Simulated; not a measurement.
# Zn6Sm2P3, r2SCAN: a self-consistent calculation at fixed positions

Program: an electronic-structure code (development build), plane waves with its own PAW datasets. The cell is a known structure type with other elements put in, at an estimated volume. It was generated, and needn't be a real material.

## Input

Lengths are in Å, energies in eV and positions fractional. Keys for the starting density, mixing and convergence are left out.

```yaml
crystal:
  lattice:
    - [7.690823, 0.0, 0.0]
    - [-3.845412, 6.66045, 0.0]
    - [0.0, 0.0, 4.093912]
  atoms:
    - { symbol: Zn, position: [0.1909, 0.0, 0.0] }
    - { symbol: Zn, position: [0.8091, 0.8091, 0.0] }
    - { symbol: Zn, position: [0.0, 0.1909, 0.0] }
    - { symbol: Sm, position: [0.3333, 0.6667, 0.0] }
    - { symbol: Sm, position: [0.6667, 0.3333, 0.0] }
    - { symbol: P, position: [0.386, 0.0, 0.5] }
    - { symbol: P, position: [0.614, 0.614, 0.5] }
    - { symbol: P, position: [0.0, 0.386, 0.5] }
    - { symbol: Zn, position: [0.7132, 0.0, 0.5] }
    - { symbol: Zn, position: [0.2868, 0.2868, 0.5] }
    - { symbol: Zn, position: [0.0, 0.7132, 0.5] }
kpoints:
  mp_grid: { grid: [3, 3, 5], shift: [0.0, 0.0, 0.0] }
magnetization:
  spin_polarized: false
scf:
  occupations: { method: fermi_dirac }
  lower_state_search: standard
hamiltonian:
  pseudopotentials: { kind: paw }
  xc: r2scan
basis:
  ecutwfc: 500
```

## Result

- Free energy: -38743.7965 eV per cell, -3522.1633 eV per atom (its zero depends on the PAW datasets)
- Energy extrapolated to zero smearing: -38743.6587 eV per cell
- Valence electrons: 119
- k-points at the start of the run: 23 (the crystal's symmetry wasn't imposed)
- Spin: not polarised

Electrons near each atom are the smooth valence density's integral over a sphere (radii in Å: Zn 1.40, Sm 1.40, P 1.39). The spheres may overlap, only waves up to 11 Å⁻¹ are summed, and the values aren't ionic charges.

| Atom | Electrons |
|---|---|
| Zn 1 | 11.36 |
| Zn 2 | 11.36 |
| Zn 3 | 11.36 |
| Sm 4 | 13.68 |
| Sm 5 | 13.68 |
| P 6 | 4.56 |
| P 7 | 4.56 |
| P 8 | 4.56 |
| Zn 9 | 11.18 |
| Zn 10 | 11.19 |
| Zn 11 | 11.18 |

Long-wave Fourier components of the smooth valence density, as its integral over the cell times exp(-iG·r), in electrons:

| h k l | d, Å | Re | Im |
|---|---|---|---|
| 0 1 0 | 6.660 | 9.17 | 0.00 |
| 1 -1 0 | 6.660 | 9.16 | 0.00 |
| 1 0 0 | 6.660 | 9.17 | 0.00 |
| 0 0 1 | 4.094 | 13.4 | 0.00 |
| 1 -2 0 | 3.845 | 4.64 | 5.23 |
| 1 1 0 | 3.845 | 4.64 | 5.23 |
| 2 -1 0 | 3.845 | 4.64 | -5.23 |
| 0 1 1 | 3.488 | 2.21 | 0.00 |
| 0 1 -1 | 3.488 | 2.22 | 0.00 |
| 1 -1 1 | 3.488 | 2.21 | 0.00 |
| 1 -1 -1 | 3.488 | 2.21 | 0.00 |
| 1 0 1 | 3.488 | 2.22 | 0.00 |
| 1 0 -1 | 3.488 | 2.21 | 0.00 |
| 0 2 0 | 3.330 | -17.9 | 0.00 |

This state isn't known to be the ground state.
